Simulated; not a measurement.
# O6Ca2Pt2, r2SCAN: a self-consistent calculation at fixed positions

Program: an electronic-structure code (development build), plane waves with its own PAW datasets. The cell is a slab in vacuum. It was generated, and needn't be a real material.

## Input

Lengths are in Å, energies in eV and positions fractional. Keys for the starting density, mixing and convergence are left out.

```yaml
crystal:
  lattice:
    - [3.108615, 0.0, 0.0]
    - [-0.228508, -7.26298, 0.0]
    - [0.0, 0.0, 20.6913885]
  atoms:
    - { symbol: O, position: [0.207465, 0.745864, 0.51397277] }
    - { symbol: O, position: [0.208471, 0.234805, 0.42979774] }
    - { symbol: Ca, position: [0.701552, 0.734419, 0.58920108] }
    - { symbol: Ca, position: [0.184221, 0.235262, 0.58707111] }
    - { symbol: O, position: [0.717503, 0.964391, 0.41079892] }
    - { symbol: O, position: [0.696721, 0.443291, 0.53523799] }
    - { symbol: O, position: [0.711439, 0.031187, 0.53452019] }
    - { symbol: O, position: [0.711353, 0.544966, 0.41467304] }
    - { symbol: Pt, position: [0.175435, 0.993037, 0.47087501] }
    - { symbol: Pt, position: [0.188777, 0.500754, 0.47495698] }
kpoints:
  mp_grid: { grid: [6, 3, 1], shift: [0.5, 0.0, 0.0] }
magnetization:
  spin_polarized: false
scf:
  occupations: { method: fermi_dirac }
  lower_state_search: "off"
hamiltonian:
  pseudopotentials: { kind: paw }
  xc: r2scan
efield:
  axis: 3
  dipole_correction: true
basis:
  ecutwfc: 500
```

## Result

- Free energy: -32120.9376 eV per cell, -3212.0938 eV per atom (its zero depends on the PAW datasets)
- Energy extrapolated to zero smearing: -32120.8195 eV per cell
- Valence electrons: 92
- k-points at the start of the run: 9
- Spin: not polarised

Electrons near each atom are the smooth valence density's integral over a sphere (radii in Å: O 0.95, Ca 1.40, Pt 1.40). The spheres may overlap, only waves up to 11 Å⁻¹ are summed, and the values aren't ionic charges.

| Atom | Electrons |
|---|---|
| O 1 | 5.82 |
| O 2 | 5.51 |
| Ca 3 | 8.67 |
| Ca 4 | 8.51 |
| O 5 | 5.55 |
| O 6 | 5.76 |
| O 7 | 5.75 |
| O 8 | 5.52 |
| Pt 9 | 17.55 |
| Pt 10 | 17.40 |

Long-wave Fourier components of the smooth valence density, as its integral over the cell times exp(-iG·r), in electrons:

| h k l | d, Å | Re | Im |
|---|---|---|---|
| 0 0 1 | 20.691 | -84.8 | -1.51 |
| 0 0 2 | 10.346 | 65.9 | 3.93 |
| 0 1 0 | 7.263 | 0.66 | 0.52 |
| 0 0 3 | 6.897 | -41.6 | -7.00 |
| 0 1 1 | 6.853 | -1.21 | -1.43 |
| 0 1 -1 | 6.853 | 0.28 | 0.16 |
| 0 1 2 | 5.944 | 1.32 | 2.36 |
| 0 1 -2 | 5.944 | -1.42 | -0.33 |
| 0 0 4 | 5.173 | 18.5 | 9.64 |
| 0 1 3 | 5.001 | -1.09 | -3.20 |
| 0 1 -3 | 5.001 | 2.48 | -0.23 |
| 0 1 4 | 4.213 | 0.66 | 4.01 |
| 0 1 -4 | 4.213 | -3.18 | 1.52 |
| 0 0 5 | 4.138 | -1.72 | -11.0 |

This state isn't known to be the ground state.
